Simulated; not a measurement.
# Nb4La6N12, a composed functional: a self-consistent calculation at fixed positions

Program: an electronic-structure code (development build), plane waves with its own PAW datasets. The cell is strained, with displaced atoms. It was generated, and needn't be a real material.

## Input

Lengths are in Å, energies in eV and positions fractional. Keys for the starting density, mixing and convergence are left out.

```yaml
crystal:
  lattice:
    - [0.008055, 8.138901, -0.00027]
    - [4.07161, 0.004027, -0.001325]
    - [2.037073, -2.032377, -10.075581]
  atoms:
    - { symbol: Nb, position: [0.298754, 0.394973, 0.205777] }
    - { symbol: Nb, position: [0.803598, 0.403443, 0.205251] }
    - { symbol: Nb, position: [0.198055, 0.599777, 0.798342] }
    - { symbol: Nb, position: [0.697178, 0.601016, 0.796343] }
    - { symbol: La, position: [0.999546, 0.007919, 4.1e-05] }
    - { symbol: La, position: [0.501338, 0.001639, 0.998525] }
    - { symbol: La, position: [0.589834, 0.819441, 0.362375] }
    - { symbol: La, position: [0.086485, 0.824738, 0.36126] }
    - { symbol: La, position: [0.908422, 0.171901, 0.640249] }
    - { symbol: La, position: [0.413232, 0.181308, 0.640826] }
    - { symbol: "N", position: [0.84974, 0.292795, 0.39465] }
    - { symbol: "N", position: [0.347246, 0.301383, 0.398095] }
    - { symbol: "N", position: [0.649364, 0.700336, 0.604968] }
    - { symbol: "N", position: [0.151865, 0.698765, 0.604118] }
    - { symbol: "N", position: [0.53809, 0.409219, 0.172333] }
    - { symbol: "N", position: [0.038801, 0.418272, 0.169198] }
    - { symbol: "N", position: [0.29496, 0.915876, 0.170889] }
    - { symbol: "N", position: [0.795193, 0.920422, 0.165636] }
    - { symbol: "N", position: [0.95847, 0.58361, 0.831861] }
    - { symbol: "N", position: [0.454763, 0.585218, 0.831256] }
    - { symbol: "N", position: [0.209544, 0.084468, 0.828541] }
    - { symbol: "N", position: [0.710239, 0.091541, 0.829781] }
kpoints:
  mp_grid: { grid: [3, 5, 2], shift: [0.5, 0.0, 0.0] }
magnetization:
  spin_polarized: false
scf:
  occupations: { method: fermi_dirac }
  lower_state_search: "off"
hamiltonian:
  pseudopotentials: { kind: paw }
  xc: { exchange: r2scan, correlation: pbesol }
basis:
  ecutwfc: 500
```

## Result

- Free energy: -60599.1630 eV per cell, -2754.5074 eV per atom (its zero depends on the PAW datasets)
- Energy extrapolated to zero smearing: -60599.0926 eV per cell
- Valence electrons: 178
- k-points at the start of the run: 16
- Spin: not polarised

Electrons near each atom are the smooth valence density's integral over a sphere (radii in Å: Nb 1.40, La 1.40, N 1.02). The spheres may overlap, only waves up to 11 Å⁻¹ are summed, and the values aren't ionic charges.

| Atom | Electrons |
|---|---|
| Nb 1 | 11.99 |
| Nb 2 | 12.01 |
| Nb 3 | 11.99 |
| Nb 4 | 11.99 |
| La 5 | 8.23 |
| La 6 | 8.22 |
| La 7 | 8.20 |
| La 8 | 8.20 |
| La 9 | 8.19 |
| La 10 | 8.20 |
| N 11 | 4.95 |
| N 12 | 4.92 |
| N 13 | 4.94 |
| N 14 | 4.90 |
| N 15 | 4.98 |
| N 16 | 5.02 |
| N 17 | 4.99 |
| N 18 | 5.00 |
| N 19 | 5.00 |
| N 20 | 5.01 |
| N 21 | 5.01 |
| N 22 | 5.01 |

Long-wave Fourier components of the smooth valence density, as its integral over the cell times exp(-iG·r), in electrons:

| h k l | d, Å | Re | Im |
|---|---|---|---|
| 0 0 1 | 10.075 | 11.7 | 0.20 |
| 1 0 0 | 7.978 | 0.28 | 0.14 |
| 1 0 -1 | 6.961 | 0.47 | 0.64 |
| 1 0 1 | 5.727 | 0.23 | -0.71 |
| 0 0 2 | 5.037 | -38.5 | 0.75 |
| 1 0 -2 | 4.700 | -0.40 | 0.24 |
| 0 1 1 | 3.991 | -11.6 | -0.33 |
| 0 1 0 | 3.990 | -10.4 | -0.76 |
| 2 0 0 | 3.989 | -10.2 | 0.65 |
| 2 0 -1 | 3.989 | -11.8 | 0.65 |
| 1 0 2 | 3.923 | 0.30 | 0.14 |
| 1 1 0 | 3.629 | 0.02 | 0.34 |
| 1 -1 -1 | 3.624 | -0.39 | 0.20 |
| 1 1 1 | 3.518 | -0.65 | 0.42 |

This state isn't known to be the ground state.
